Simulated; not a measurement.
# Ta4O11PK4, PBE: a self-consistent calculation at fixed positions

Program: an electronic-structure code (development build), plane waves with its own PAW datasets. The cell is a crystal's, with a point defect. It was generated, and needn't be a real material.

## Input

Lengths are in Å, energies in eV and positions fractional. Keys for the starting density, mixing and convergence are left out.

```yaml
crystal:
  lattice:
    - [4.01402416, 4.01402416, 0.0]
    - [-4.01402416, 4.01402416, 0.0]
    - [0.0, 0.0, 8.02804833]
  atoms:
    - { symbol: Ta, position: [0.0, 0.0, 0.0] }
    - { symbol: Ta, position: [0.0, 0.0, 0.5] }
    - { symbol: Ta, position: [0.5, 0.5, 0.006746331] }
    - { symbol: Ta, position: [0.5, 0.5, 0.493253669] }
    - { symbol: O, position: [0.25, 0.75, 0.0] }
    - { symbol: O, position: [0.25, 0.75, 0.5] }
    - { symbol: O, position: [0.75, 0.25, 0.0] }
    - { symbol: O, position: [0.75, 0.25, 0.5] }
    - { symbol: O, position: [0.25, 0.25, 0.0] }
    - { symbol: O, position: [0.25, 0.25, 0.5] }
    - { symbol: O, position: [0.75, 0.75, 0.0] }
    - { symbol: O, position: [0.75, 0.75, 0.5] }
    - { symbol: O, position: [0.0, 0.0, 0.25] }
    - { symbol: O, position: [0.0, 0.0, 0.75] }
    - { symbol: O, position: [0.5, 0.5, 0.25] }
    - { symbol: P, position: [0.5, 0.5, 0.75], spin: 1.0 }
    - { symbol: K, position: [0.5, 0.0, 0.25] }
    - { symbol: K, position: [0.5, 0.0, 0.75] }
    - { symbol: K, position: [0.0, 0.5, 0.25] }
    - { symbol: K, position: [0.0, 0.5, 0.75] }
kpoints:
  mp_grid: { grid: [3, 3, 3], shift: [0.5, 0.5, 0.0] }
magnetization:
  spin_polarized: true
scf:
  occupations: { method: fermi_dirac }
hamiltonian:
  pseudopotentials: { kind: paw }
  xc: pbe
basis:
  ecutwfc: 420
```

## Result

- Free energy: -52892.9457 eV per cell, -2644.6473 eV per atom (its zero depends on the PAW datasets)
- Energy extrapolated to zero smearing: -52892.8512 eV per cell
- Valence electrons: 159
- k-points at the start of the run: 6
- Spin: collinear, with every site's spin moment under 0.01 μB

Electrons near each atom are the smooth valence density's integral over a sphere (radii in Å: Ta 1.40, O 0.95, P 1.39, K 1.40). The spheres may overlap, only waves up to 11 Å⁻¹ are summed, and the values aren't ionic charges.

| Atom | Electrons |
|---|---|
| Ta 1 | 11.73 |
| Ta 2 | 11.73 |
| Ta 3 | 12.15 |
| Ta 4 | 12.15 |
| O 5 | 5.76 |
| O 6 | 5.76 |
| O 7 | 5.76 |
| O 8 | 5.76 |
| O 9 | 5.76 |
| O 10 | 5.76 |
| O 11 | 5.76 |
| O 12 | 5.76 |
| O 13 | 5.76 |
| O 14 | 5.77 |
| O 15 | 5.81 |
| P 16 | 5.73 |
| K 17 | 7.94 |
| K 18 | 7.99 |
| K 19 | 7.94 |
| K 20 | 7.99 |

Long-wave Fourier components of the smooth valence density, as its integral over the cell times exp(-iG·r), in electrons:

| h k l | d, Å | Re | Im |
|---|---|---|---|
| 0 0 1 | 8.028 | 0.00 | -2.34 |
| 0 1 0 | 5.677 | 1.61 | 0.00 |
| 1 0 0 | 5.677 | 1.61 | 0.00 |
| 0 1 1 | 4.635 | 0.00 | 2.73 |
| 0 1 -1 | 4.635 | 0.00 | -2.73 |
| 1 0 1 | 4.635 | 0.00 | 2.73 |
| 1 0 -1 | 4.635 | 0.00 | -2.73 |
| 0 0 2 | 4.014 | 31.2 | 0.00 |
| 1 1 0 | 4.014 | 26.9 | 0.00 |
| 1 -1 0 | 4.014 | 26.9 | 0.00 |
| 1 1 1 | 3.590 | 0.00 | -2.96 |
| 1 1 -1 | 3.590 | 0.00 | 2.96 |
| 1 -1 1 | 3.590 | 0.00 | -2.96 |
| 1 -1 -1 | 3.590 | 0.00 | 2.96 |

This state isn't known to be the ground state.
